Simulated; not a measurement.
# TiCd15S16, PBE +U: a self-consistent calculation at fixed positions

Program: an electronic-structure code (development build), plane waves with its own PAW datasets. The cell is a crystal's, with a point defect. It was generated, and needn't be a real material.

## Input

Lengths are in Å, energies in eV and positions fractional. Keys for the starting density, mixing and convergence are left out.

```yaml
crystal:
  lattice:
    - [-5.79986616, 5.79986616, 5.79986616]
    - [5.79986616, -5.79986616, 5.79986616]
    - [5.79986616, 5.79986616, -5.79986616]
  atoms:
    - { symbol: Ti, position: [0.0, 0.0, 0.0], spin: 2.0 }
    - { symbol: Cd, position: [0.0, 0.25, 0.75] }
    - { symbol: Cd, position: [0.0, 0.5, 0.5] }
    - { symbol: Cd, position: [0.0, 0.75, 0.25] }
    - { symbol: Cd, position: [0.25, 0.0, 0.75] }
    - { symbol: Cd, position: [0.25, 0.25, 0.5] }
    - { symbol: Cd, position: [0.25, 0.5, 0.25] }
    - { symbol: Cd, position: [0.25, 0.75, 0.0] }
    - { symbol: Cd, position: [0.5, 0.0, 0.5] }
    - { symbol: Cd, position: [0.5, 0.25, 0.25] }
    - { symbol: Cd, position: [0.5, 0.5, 0.0] }
    - { symbol: Cd, position: [0.5, 0.75, 0.75] }
    - { symbol: Cd, position: [0.75, 0.0, 0.25] }
    - { symbol: Cd, position: [0.75, 0.25, 0.0] }
    - { symbol: Cd, position: [0.75, 0.5, 0.75] }
    - { symbol: Cd, position: [0.75, 0.75, 0.5] }
    - { symbol: S, position: [0.25, 0.25, 0.25] }
    - { symbol: S, position: [0.25, 0.5, 0.0] }
    - { symbol: S, position: [0.25, 0.75, 0.75] }
    - { symbol: S, position: [0.25, 0.0, 0.5] }
    - { symbol: S, position: [0.5, 0.25, 0.0] }
    - { symbol: S, position: [0.5, 0.5, 0.75] }
    - { symbol: S, position: [0.5, 0.75, 0.5] }
    - { symbol: S, position: [0.5, 0.0, 0.25] }
    - { symbol: S, position: [0.75, 0.25, 0.75] }
    - { symbol: S, position: [0.75, 0.5, 0.5] }
    - { symbol: S, position: [0.75, 0.75, 0.25] }
    - { symbol: S, position: [0.75, 0.0, 0.0] }
    - { symbol: S, position: [0.0, 0.25, 0.5] }
    - { symbol: S, position: [0.0, 0.5, 0.25] }
    - { symbol: S, position: [0.0, 0.75, 0.0] }
    - { symbol: S, position: [0.0, 0.0, 0.75] }
kpoints:
  mp_grid: { grid: [3, 3, 3], shift: [0.5, 0.5, 0.5] }
magnetization:
  spin_polarized: true
scf:
  occupations: { method: fermi_dirac }
hamiltonian:
  pseudopotentials: { kind: paw }
  xc: pbe
  hubbard:
    projectors: all-electron-ortho-atomic
    sites: [{ species: Ti, l: d, u_eff: 2.08 }]
basis:
  ecutwfc: 420
```

## Result

- Free energy: -140768.9983 eV per cell, -4399.0312 eV per atom (its zero depends on the PAW datasets)
- Energy extrapolated to zero smearing: -140768.9914 eV per cell
- Valence electrons: 408
- k-points at the start of the run: 14 (the crystal's symmetry wasn't imposed)
- Spin: collinear

Electrons near each atom are the smooth valence density's integral over a sphere (radii in Å: Ti 1.40, Cd 1.40, S 1.32). The spheres may overlap, only waves up to 11 Å⁻¹ are summed, and the values aren't ionic charges. The spin moments are the program's own, from other spheres that don't overlap.

| Atom | Electrons | Spin moment, μB |
|---|---|---|
| Ti 1 | 10.76 | 1.47 |
| Cd 2 | 18.81 | 0.00 |
| Cd 3 | 18.81 | 0.00 |
| Cd 4 | 18.81 | 0.00 |
| Cd 5 | 18.81 | 0.00 |
| Cd 6 | 18.81 | 0.00 |
| Cd 7 | 18.81 | 0.00 |
| Cd 8 | 18.81 | 0.00 |
| Cd 9 | 18.81 | 0.00 |
| Cd 10 | 18.81 | 0.00 |
| Cd 11 | 18.81 | 0.00 |
| Cd 12 | 18.81 | 0.00 |
| Cd 13 | 18.81 | 0.00 |
| Cd 14 | 18.81 | 0.00 |
| Cd 15 | 18.81 | 0.00 |
| Cd 16 | 18.81 | 0.00 |
| S 17 | 5.43 | -0.01 |
| S 18 | 5.41 | 0.00 |
| S 19 | 5.41 | 0.00 |
| S 20 | 5.41 | 0.00 |
| S 21 | 5.41 | 0.00 |
| S 22 | 5.41 | 0.00 |
| S 23 | 5.41 | 0.00 |
| S 24 | 5.41 | 0.00 |
| S 25 | 5.41 | 0.00 |
| S 26 | 5.41 | 0.00 |
| S 27 | 5.41 | 0.00 |
| S 28 | 5.43 | -0.01 |
| S 29 | 5.41 | 0.00 |
| S 30 | 5.41 | 0.00 |
| S 31 | 5.43 | -0.01 |
| S 32 | 5.43 | -0.01 |

Eigenvalues of the Hubbard occupation matrices (spin up; spin down):

- Ti 1 3d: 0.12 0.12 0.12 0.95 0.95; 0.04 0.04 0.10 0.10 0.10

Long-wave Fourier components of the smooth valence density, as its integral over the cell times exp(-iG·r), in electrons:

| h k l | d, Å | Re | Im |
|---|---|---|---|
| 0 0 1 | 8.202 | -7.75 | 0.00 |
| 0 1 0 | 8.202 | -7.75 | 0.00 |
| 0 1 -1 | 8.202 | -7.75 | 0.00 |
| 1 0 0 | 8.202 | -7.75 | 0.00 |
| 1 0 -1 | 8.202 | -7.75 | 0.00 |
| 1 -1 0 | 8.202 | -7.75 | 0.00 |
| 1 1 -1 | 5.800 | -7.49 | 0.00 |
| 1 -1 1 | 5.800 | -7.49 | 0.00 |
| 1 -1 -1 | 5.800 | -7.49 | 0.00 |
| 2 0 -1 | 4.736 | -7.22 | -0.03 |
| 2 -1 0 | 4.736 | -7.22 | -0.03 |
| 2 -1 -1 | 4.736 | -7.22 | -0.03 |
| 0 1 1 | 4.736 | -7.22 | 0.03 |
| 0 1 -2 | 4.736 | -7.22 | 0.03 |

This state isn't known to be the ground state.
